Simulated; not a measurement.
# C4H6, PBE: a self-consistent calculation at fixed positions

Program: an electronic-structure code (development build), plane waves with its own PAW datasets. The cell is strained, with displaced atoms. It was generated, and needn't be a real material.

## Input

Lengths are in Å, energies in eV and positions fractional. Keys for the starting density, mixing and convergence are left out.

```yaml
crystal:
  lattice:
    - [3.579989, 3.250869, 0.016004]
    - [3.588478, -3.260282, 0.039776]
    - [0.751751, 0.013711, -4.07914]
  atoms:
    - { symbol: C, position: [0.088017, 0.072936, 0.91587] }
    - { symbol: C, position: [0.914384, 0.915121, 0.073092] }
    - { symbol: C, position: [0.281982, 0.265866, 0.720314] }
    - { symbol: C, position: [0.722858, 0.720372, 0.277686] }
    - { symbol: H, position: [0.262791, 0.261625, 0.459962] }
    - { symbol: H, position: [0.736029, 0.738637, 0.552887] }
    - { symbol: H, position: [0.491626, 0.217173, 0.770512] }
    - { symbol: H, position: [0.791409, 0.520046, 0.224448] }
    - { symbol: H, position: [0.512785, 0.778944, 0.2185] }
    - { symbol: H, position: [0.218363, 0.485658, 0.765761] }
kpoints:
  mp_grid: { grid: [4, 4, 5], shift: [0.0, 0.0, 0.0] }
magnetization:
  spin_polarized: false
scf:
  occupations: { method: gaussian, width: 0.2048 }
  lower_state_search: "off"
hamiltonian:
  pseudopotentials: { kind: paw }
  xc: pbe
basis:
  ecutwfc: 420
```

## Result

- Free energy: -1098.2072 eV per cell, -109.8207 eV per atom (its zero depends on the PAW datasets)
- Energy extrapolated to zero smearing: -1098.2072 eV per cell
- Valence electrons: 22
- k-points at the start of the run: 42
- Spin: not polarised

Electrons near each atom are the smooth valence density's integral over a sphere (radii in Å: C 1.06, H 0.66). The spheres may overlap, only waves up to 11 Å⁻¹ are summed, and the values aren't ionic charges.

| Atom | Electrons |
|---|---|
| C 1 | 4.47 |
| C 2 | 4.45 |
| C 3 | 4.67 |
| C 4 | 4.64 |
| H 5 | 0.86 |
| H 6 | 0.78 |
| H 7 | 0.90 |
| H 8 | 0.94 |
| H 9 | 0.88 |
| H 10 | 0.84 |

Long-wave Fourier components of the smooth valence density, as its integral over the cell times exp(-iG·r), in electrons:

| h k l | d, Å | Re | Im |
|---|---|---|---|
| 0 1 0 | 4.795 | 3.35 | 0.20 |
| 1 0 0 | 4.777 | 2.95 | -0.02 |
| 0 0 1 | 4.085 | 3.09 | 0.25 |
| 1 1 0 | 3.530 | -4.51 | -0.03 |
| 1 0 1 | 3.312 | 11.3 | 0.10 |
| 0 1 1 | 3.298 | 11.3 | 0.70 |
| 1 -1 0 | 3.256 | 11.2 | -0.52 |
| 0 1 -1 | 2.950 | -2.92 | -0.10 |
| 1 1 1 | 2.935 | 1.91 | 0.15 |
| 1 0 -1 | 2.932 | -2.98 | 0.10 |
| 1 -1 1 | 2.555 | 1.74 | 0.02 |
| 1 -1 -1 | 2.537 | 1.25 | -0.21 |
| 1 1 -1 | 2.467 | 5.35 | -0.02 |
| 0 2 0 | 2.398 | -2.41 | -0.21 |

This state isn't known to be the ground state.
